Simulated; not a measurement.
# Hg10Pd4, PBE: a self-consistent calculation at fixed positions

Program: an electronic-structure code (development build), plane waves with its own PAW datasets. The cell is strained, with displaced atoms. It was generated, and needn't be a real material.

## Input

Lengths are in Å, energies in eV and positions fractional. Keys for the starting density, mixing and convergence are left out.

```yaml
crystal:
  lattice:
    - [9.183938, -0.082588, 0.055863]
    - [-0.082588, 9.377104, 0.057606]
    - [0.017893, 0.018451, 2.934486]
  atoms:
    - { symbol: Hg, position: [0.032928, 0.221587, 0.015841] }
    - { symbol: Hg, position: [0.777907, 0.026141, 0.009939] }
    - { symbol: Hg, position: [0.962314, 0.778283, 0.995017] }
    - { symbol: Hg, position: [0.213258, 0.951495, 0.008413] }
    - { symbol: Hg, position: [0.531746, 0.2755, 0.970985] }
    - { symbol: Hg, position: [0.276216, 0.459374, 0.98877] }
    - { symbol: Hg, position: [0.47012, 0.730649, 0.011562] }
    - { symbol: Hg, position: [0.704324, 0.543968, 0.984767] }
    - { symbol: Pd, position: [0.223178, 0.704062, 0.469904] }
    - { symbol: Pd, position: [0.295111, 0.211201, 0.509126] }
    - { symbol: Pd, position: [0.805026, 0.288352, 0.519827] }
    - { symbol: Pd, position: [0.719998, 0.778786, 0.529799] }
    - { symbol: Hg, position: [0.999747, 0.500044, 0.006808] }
    - { symbol: Hg, position: [0.49857, 0.995096, 0.976852] }
kpoints:
  mp_grid: { grid: [2, 2, 6], shift: [0.5, 0.0, 0.5] }
magnetization:
  spin_polarized: false
scf:
  occupations: { method: fermi_dirac }
  lower_state_search: "off"
hamiltonian:
  pseudopotentials: { kind: paw }
  xc: pbe
basis:
  ecutwfc: 420
```

## Result

- Free energy: -166022.6946 eV per cell, -11858.7639 eV per atom (its zero depends on the PAW datasets)
- Energy extrapolated to zero smearing: -166022.6152 eV per cell
- Valence electrons: 272
- k-points at the start of the run: 12
- Spin: not polarised

Electrons near each atom are the smooth valence density's integral over a sphere (radii in Å: Hg 1.40, Pd 1.40). The spheres may overlap, only waves up to 11 Å⁻¹ are summed, and the values aren't ionic charges.

| Atom | Electrons |
|---|---|
| Hg 1 | 18.81 |
| Hg 2 | 18.76 |
| Hg 3 | 18.81 |
| Hg 4 | 18.76 |
| Hg 5 | 18.78 |
| Hg 6 | 18.79 |
| Hg 7 | 18.89 |
| Hg 8 | 18.77 |
| Pd 9 | 17.42 |
| Pd 10 | 17.40 |
| Pd 11 | 17.36 |
| Pd 12 | 17.54 |
| Hg 13 | 18.85 |
| Hg 14 | 18.93 |

Long-wave Fourier components of the smooth valence density, as its integral over the cell times exp(-iG·r), in electrons:

| h k l | d, Å | Re | Im |
|---|---|---|---|
| 0 1 0 | 9.375 | -0.16 | 3.66 |
| 1 0 0 | 9.182 | -0.37 | -0.07 |
| 1 -1 0 | 6.620 | -11.1 | 3.14 |
| 1 1 0 | 6.502 | -16.3 | -0.95 |
| 0 2 0 | 4.688 | -25.4 | 2.69 |
| 2 0 0 | 4.591 | -18.9 | 2.74 |
| 1 -2 0 | 4.206 | 0.68 | -2.31 |
| 2 -1 0 | 4.153 | -6.61 | 7.52 |
| 1 2 0 | 4.145 | -0.41 | 1.55 |
| 2 1 0 | 4.094 | 8.97 | -2.29 |
| 2 -2 0 | 3.310 | -20.2 | -9.75 |
| 2 2 0 | 3.251 | -26.7 | -7.09 |
| 0 3 0 | 3.125 | 1.48 | 5.17 |
| 3 0 0 | 3.061 | -0.78 | 4.85 |

This state isn't known to be the ground state.
